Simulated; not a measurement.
# NCOH4I, a composed functional: a self-consistent calculation at fixed positions

Program: an electronic-structure code (development build), plane waves with its own PAW datasets. The system is an isolated atom, molecule or cluster in a periodic box.

## Input

Lengths are in Å, energies in eV and positions fractional. Keys for the starting density, mixing and convergence are left out.

```yaml
crystal:
  lattice:
    - [12.023529, 0.0, 0.0]
    - [0.0, 12.162052, 0.0]
    - [0.0, 0.0, 10.9287]
  atoms:
    - { symbol: "N", position: [0.45177811, 0.398269582, 0.51329644] }
    - { symbol: C, position: [0.474140164, 0.512900787, 0.517206237] }
    - { symbol: O, position: [0.444842499, 0.562721087, 0.404252966] }
    - { symbol: H, position: [0.367442822, 0.374657384, 0.469776951] }
    - { symbol: H, position: [0.445586487, 0.363257731, 0.595747034] }
    - { symbol: I, position: [0.632557178, 0.54842752, 0.573994484] }
    - { symbol: H, position: [0.400518113, 0.538040247, 0.591178333] }
    - { symbol: H, position: [0.427620511, 0.636742269, 0.419937452] }
kpoints:
  mp_grid: { grid: [1, 1, 1], shift: [0.0, 0.0, 0.0] }
magnetization:
  spin_polarized: false
scf:
  occupations: { method: fixed }
  lower_state_search: "off"
hamiltonian:
  pseudopotentials: { kind: paw }
  xc: { exchange: r2scan, correlation: pbe }
basis:
  ecutwfc: 500
```

## Result

- Free energy: -8795.2785 eV per cell, -1099.4098 eV per atom (its zero depends on the PAW datasets)
- Valence electrons: 36
- k-points at the start of the run: 1
- Spin: not polarised

Electrons near each atom are the smooth valence density's integral over a sphere (radii in Å: N 1.02, C 1.06, O 0.95, H 0.66, I 1.40). The spheres may overlap, only waves up to 11 Å⁻¹ are summed, and the values aren't ionic charges.

| Atom | Electrons |
|---|---|
| N 1 | 5.46 |
| C 2 | 4.64 |
| O 3 | 6.03 |
| H 4 | 0.75 |
| H 5 | 1.00 |
| I 6 | 15.22 |
| H 7 | 0.76 |
| H 8 | 1.13 |

Long-wave Fourier components of the smooth valence density, as its integral over the cell times exp(-iG·r), in electrons:

| h k l | d, Å | Re | Im |
|---|---|---|---|
| 0 1 0 | 12.162 | -31.8 | 4.07 |
| 1 0 0 | 12.024 | -28.2 | 6.23 |
| 0 0 1 | 10.929 | -31.3 | 5.07 |
| 1 1 0 | 8.550 | 21.0 | -8.69 |
| 1 -1 0 | 8.550 | 28.6 | -3.69 |
| 0 1 1 | 8.129 | 27.3 | -7.68 |
| 0 1 -1 | 8.129 | 27.8 | 1.71 |
| 1 0 1 | 8.087 | 18.7 | -7.89 |
| 1 0 -1 | 8.087 | 30.6 | -2.45 |
| 1 1 1 | 6.734 | -13.1 | 7.34 |
| 1 1 -1 | 6.734 | -23.3 | 6.42 |
| 1 -1 1 | 6.734 | -19.2 | 8.07 |
| 1 -1 -1 | 6.734 | -30.8 | -1.09 |
| 0 2 0 | 6.081 | 21.3 | -8.08 |

This state isn't known to be the ground state.
